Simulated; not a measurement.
# Cr2Re4, BLYP: a self-consistent calculation at fixed positions

Program: an electronic-structure code (development build), plane waves with its own PAW datasets. The cell is a known structure type with other elements put in, at an estimated volume. It was generated, and needn't be a real material.

## Input

Lengths are in Å, energies in eV and positions fractional. Keys for the starting density, mixing and convergence are left out.

```yaml
crystal:
  lattice:
    - [0.0, 4.613014, 0.0]
    - [5.689113, -2.306507, 0.0]
    - [2.463276, 0.0, -5.258527]
  atoms:
    - { symbol: Cr, position: [0.818, 0.636, 0.631] }
    - { symbol: Cr, position: [0.182, 0.364, 0.369] }
    - { symbol: Re, position: [0.145, 0.29, 0.895] }
    - { symbol: Re, position: [0.855, 0.71, 0.105] }
    - { symbol: Re, position: [0.524, 0.048, 0.743] }
    - { symbol: Re, position: [0.476, 0.952, 0.257] }
kpoints:
  mp_grid: { grid: [4, 4, 4], shift: [0.0, 0.5, 0.5] }
magnetization:
  spin_polarized: false
scf:
  occupations: { method: fermi_dirac }
  lower_state_search: "off"
hamiltonian:
  pseudopotentials: { kind: paw }
  xc: blyp
basis:
  ecutwfc: 420
```

## Result

- Free energy: -50328.5179 eV per cell, -8388.0863 eV per atom (its zero depends on the PAW datasets)
- Energy extrapolated to zero smearing: -50328.2785 eV per cell
- Valence electrons: 88
- k-points at the start of the run: 20
- Spin: not polarised

Electrons near each atom are the smooth valence density's integral over a sphere (radii in Å: Cr 1.40, Re 1.40). The spheres may overlap, only waves up to 11 Å⁻¹ are summed, and the values aren't ionic charges.

| Atom | Electrons |
|---|---|
| Cr 1 | 12.81 |
| Cr 2 | 12.81 |
| Re 3 | 13.13 |
| Re 4 | 13.13 |
| Re 5 | 13.11 |
| Re 6 | 13.11 |

Long-wave Fourier components of the smooth valence density, as its integral over the cell times exp(-iG·r), in electrons:

| h k l | d, Å | Re | Im |
|---|---|---|---|
| 0 0 1 | 5.258 | 1.71 | 0.00 |
| 0 1 0 | 5.152 | 1.23 | 0.00 |
| 0 1 1 | 4.849 | 12.8 | 0.00 |
| 1 0 0 | 4.210 | 1.14 | 0.00 |
| 1 -1 0 | 4.210 | 1.14 | 0.00 |
| 1 0 1 | 3.606 | -3.04 | 0.00 |
| 1 -1 -1 | 3.606 | -3.04 | 0.00 |
| 0 1 -1 | 3.084 | 0.05 | 0.00 |
| 1 0 -1 | 3.040 | 10.5 | 0.00 |
| 1 -1 1 | 3.040 | 10.5 | 0.00 |
| 0 1 2 | 2.890 | 13.0 | 0.00 |
| 1 1 1 | 2.875 | 1.95 | 0.00 |
| 1 -2 -1 | 2.875 | 1.95 | 0.00 |
| 0 2 1 | 2.837 | 7.76 | 0.00 |

This state isn't known to be the ground state.
